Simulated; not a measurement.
# Se8Re4, r2SCAN: a self-consistent calculation at fixed positions

Program: an electronic-structure code (development build), plane waves with its own PAW datasets. The cell is strained, with displaced atoms. It was generated, and needn't be a real material.

## Input

Lengths are in Å, energies in eV and positions fractional. Keys for the starting density, mixing and convergence are left out.

```yaml
crystal:
  lattice:
    - [6.464767, -0.006471, 0.024501]
    - [-3.08072, 5.698792, -0.069419]
    - [-0.180357, -2.128992, 6.414495]
  atoms:
    - { symbol: Se, position: [0.34893, 0.471557, 0.224318] }
    - { symbol: Se, position: [0.628367, 0.501413, 0.742503] }
    - { symbol: Re, position: [0.285039, 0.310314, 0.512972] }
    - { symbol: Re, position: [0.714949, 0.696209, 0.505608] }
    - { symbol: Se, position: [0.360735, 0.978184, 0.191744] }
    - { symbol: Se, position: [0.631406, 0.993534, 0.763575] }
    - { symbol: Se, position: [0.115747, 0.976031, 0.70994] }
    - { symbol: Se, position: [0.874515, 0.01903, 0.280366] }
    - { symbol: Se, position: [0.104425, 0.473295, 0.694582] }
    - { symbol: Se, position: [0.869099, 0.519546, 0.285989] }
    - { symbol: Re, position: [0.341284, 0.763887, 0.500671] }
    - { symbol: Re, position: [0.70745, 0.243295, 0.495213] }
kpoints:
  mp_grid: { grid: [3, 4, 3], shift: [0.5, 0.5, 0.0] }
magnetization:
  spin_polarized: false
scf:
  occupations: { method: fermi_dirac, width: 0.0268 }
  lower_state_search: "off"
hamiltonian:
  pseudopotentials: { kind: paw }
  xc: r2scan
basis:
  ecutwfc: 500
```

## Result

- Free energy: -87347.3007 eV per cell, -7278.9417 eV per atom (its zero depends on the PAW datasets)
- Energy extrapolated to zero smearing: -87347.3007 eV per cell
- Valence electrons: 188
- k-points at the start of the run: 18
- Spin: not polarised

Electrons near each atom are the smooth valence density's integral over a sphere (radii in Å: Se 1.40, Re 1.40). The spheres may overlap, only waves up to 11 Å⁻¹ are summed, and the values aren't ionic charges.

| Atom | Electrons |
|---|---|
| Se 1 | 15.47 |
| Se 2 | 15.95 |
| Re 3 | 14.37 |
| Re 4 | 14.47 |
| Se 5 | 14.99 |
| Se 6 | 15.56 |
| Se 7 | 15.25 |
| Se 8 | 15.28 |
| Se 9 | 15.80 |
| Se 10 | 15.55 |
| Re 11 | 14.21 |
| Re 12 | 14.17 |

Long-wave Fourier components of the smooth valence density, as its integral over the cell times exp(-iG·r), in electrons:

| h k l | d, Å | Re | Im |
|---|---|---|---|
| 0 0 1 | 6.393 | -58.2 | 1.52 |
| 1 0 0 | 5.589 | -10.7 | 2.19 |
| 1 -1 0 | 5.495 | 1.80 | 3.64 |
| 0 1 0 | 5.388 | -6.86 | 0.08 |
| 0 1 -1 | 4.996 | 14.0 | -0.01 |
| 1 0 -1 | 4.647 | 3.32 | -4.18 |
| 1 -1 1 | 4.522 | -2.80 | -2.61 |
| 1 -1 -1 | 3.885 | -3.64 | -4.94 |
| 1 0 1 | 3.874 | -4.06 | -6.27 |
| 0 1 1 | 3.586 | 10.1 | 0.68 |
| 0 1 -2 | 3.251 | -4.10 | -0.40 |
| 1 1 -1 | 3.240 | -3.87 | 2.77 |
| 2 -1 0 | 3.231 | 10.1 | -3.27 |
| 0 0 2 | 3.197 | -45.6 | -15.4 |

This state isn't known to be the ground state.
